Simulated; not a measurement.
# Ag4Se4Li2AuTl, a composed functional: a self-consistent calculation at fixed positions

Program: an electronic-structure code (development build), plane waves with its own PAW datasets. The cell is a stack of two films. It was generated, and needn't be a real material.

## Input

Lengths are in Å, energies in eV and positions fractional. Keys for the starting density, mixing and convergence are left out.

```yaml
crystal:
  lattice:
    - [4.330784, 0.074818, 0.006942]
    - [2.230186, 3.871202, 0.018293]
    - [0.025753, 0.0635, 16.217888]
  atoms:
    - { symbol: Ag, position: [0.173467, 0.389572, 0.068243] }
    - { symbol: Ag, position: [0.490019, 0.746688, 0.238682] }
    - { symbol: Ag, position: [0.818903, 0.071066, 0.415891] }
    - { symbol: Ag, position: [0.165338, 0.393159, 0.582938] }
    - { symbol: Se, position: [0.491452, 0.727937, 0.110234] }
    - { symbol: Se, position: [0.818762, 0.076793, 0.284904] }
    - { symbol: Se, position: [0.168407, 0.409073, 0.457759] }
    - { symbol: Se, position: [0.477611, 0.724842, 0.635519] }
    - { symbol: Li, position: [0.659101, 0.543396, 0.869959] }
    - { symbol: Au, position: [0.981337, 0.900319, 0.737329] }
    - { symbol: Li, position: [0.979023, 0.876183, 0.934922] }
    - { symbol: Tl, position: [0.292536, 0.248414, 0.808579] }
kpoints:
  mp_grid: { grid: [5, 5, 2], shift: [0.0, 0.0, 0.0] }
magnetization:
  spin_polarized: false
scf:
  occupations: { method: fermi_dirac }
  lower_state_search: "off"
hamiltonian:
  pseudopotentials: { kind: paw }
  xc: { exchange: { rpbe: 0.54, pbe: 0.46 }, correlation: vwn5 }
basis:
  ecutwfc: 420
```

## Result

- Free energy: -77849.2925 eV per cell, -6487.4410 eV per atom (its zero depends on the PAW datasets)
- Energy extrapolated to zero smearing: -77849.2023 eV per cell
- Valence electrons: 178
- k-points at the start of the run: 26
- Spin: not polarised

Electrons near each atom are the smooth valence density's integral over a sphere (radii in Å: Ag 1.40, Se 1.40, Li 1.40, Au 1.40, Tl 1.40). The spheres may overlap, only waves up to 11 Å⁻¹ are summed, and the values aren't ionic charges.

| Atom | Electrons |
|---|---|
| Ag 1 | 18.06 |
| Ag 2 | 18.47 |
| Ag 3 | 18.43 |
| Ag 4 | 18.56 |
| Se 5 | 15.50 |
| Se 6 | 15.42 |
| Se 7 | 15.67 |
| Se 8 | 15.08 |
| Li 9 | 2.66 |
| Au 10 | 17.93 |
| Li 11 | 2.42 |
| Tl 12 | 11.45 |

Long-wave Fourier components of the smooth valence density, as its integral over the cell times exp(-iG·r), in electrons:

| h k l | d, Å | Re | Im |
|---|---|---|---|
| 0 0 1 | 16.218 | -23.2 | -10.6 |
| 0 0 2 | 8.109 | -12.6 | -21.9 |
| 0 0 3 | 5.406 | -1.71 | -19.9 |
| 0 0 4 | 4.054 | -0.33 | -13.7 |
| 0 1 0 | 3.832 | -2.08 | 3.53 |
| 1 1 0 | 3.825 | -5.96 | 6.25 |
| 0 1 1 | 3.736 | -2.84 | 7.58 |
| 1 1 1 | 3.729 | -14.9 | -26.9 |
| 0 1 -1 | 3.723 | -6.87 | 17.9 |
| 1 1 -1 | 3.718 | 6.05 | -6.92 |
| 1 0 0 | 3.715 | 4.75 | -19.5 |
| 1 0 -1 | 3.622 | -35.2 | -20.8 |
| 1 0 1 | 3.620 | 4.39 | 10.2 |
| 0 1 2 | 3.475 | -6.92 | 1.18 |

This state isn't known to be the ground state.
